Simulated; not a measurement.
# Mg2K2Ge2, a composed functional: a self-consistent calculation at fixed positions

Program: an electronic-structure code (development build), plane waves with its own PAW datasets. The cell is a known structure type with other elements put in, at an estimated volume. It was generated, and needn't be a real material.

## Input

Lengths are in Å, energies in eV and positions fractional. Keys for the starting density, mixing and convergence are left out.

```yaml
crystal:
  lattice:
    - [4.567866, 0.0, 0.0]
    - [0.0, 4.567866, 0.0]
    - [0.0, 0.0, 7.785876]
  atoms:
    - { symbol: Mg, position: [0.0, 0.0, 0.0] }
    - { symbol: Mg, position: [0.5, 0.5, 0.0] }
    - { symbol: K, position: [0.5, 0.0, 0.6456] }
    - { symbol: K, position: [0.0, 0.5, 0.3544] }
    - { symbol: Ge, position: [0.5, 0.0, 0.2001] }
    - { symbol: Ge, position: [0.0, 0.5, 0.7999] }
kpoints:
  mp_grid: { grid: [4, 4, 3], shift: [0.5, 0.5, 0.5] }
magnetization:
  spin_polarized: false
scf:
  occupations: { method: fermi_dirac, width: 0.1285 }
  lower_state_search: "off"
hamiltonian:
  pseudopotentials: { kind: paw }
  xc: { exchange: r2scan, correlation: pbe }
basis:
  ecutwfc: 500
```

## Result

- Free energy: -15543.7254 eV per cell, -2590.6209 eV per atom (its zero depends on the PAW datasets)
- Energy extrapolated to zero smearing: -15543.5935 eV per cell
- Valence electrons: 66
- k-points at the start of the run: 6
- Spin: not polarised

Electrons near each atom are the smooth valence density's integral over a sphere (radii in Å: Mg 1.40, K 1.40, Ge 1.40). The spheres may overlap, only waves up to 11 Å⁻¹ are summed, and the values aren't ionic charges.

| Atom | Electrons |
|---|---|
| Mg 1 | 8.93 |
| Mg 2 | 8.93 |
| K 3 | 7.82 |
| K 4 | 7.82 |
| Ge 5 | 12.86 |
| Ge 6 | 12.86 |

Long-wave Fourier components of the smooth valence density, as its integral over the cell times exp(-iG·r), in electrons:

| h k l | d, Å | Re | Im |
|---|---|---|---|
| 0 0 1 | 7.786 | 17.0 | 0.00 |
| 0 1 1 | 3.940 | 0.00 | -11.5 |
| 0 1 -1 | 3.940 | 0.00 | 11.5 |
| 1 0 1 | 3.940 | 0.00 | 11.5 |
| 1 0 -1 | 3.940 | 0.00 | -11.5 |
| 0 0 2 | 3.893 | -5.55 | 0.00 |
| 1 1 0 | 3.230 | -16.4 | 0.00 |
| 1 -1 0 | 3.230 | -16.4 | 0.00 |
| 1 1 1 | 2.983 | 14.3 | 0.00 |
| 1 1 -1 | 2.983 | 14.3 | 0.00 |
| 1 -1 1 | 2.983 | 14.3 | 0.00 |
| 1 -1 -1 | 2.983 | 14.3 | 0.00 |
| 0 1 2 | 2.963 | 0.00 | -20.9 |
| 0 1 -2 | 2.963 | 0.00 | 20.9 |

This state isn't known to be the ground state.
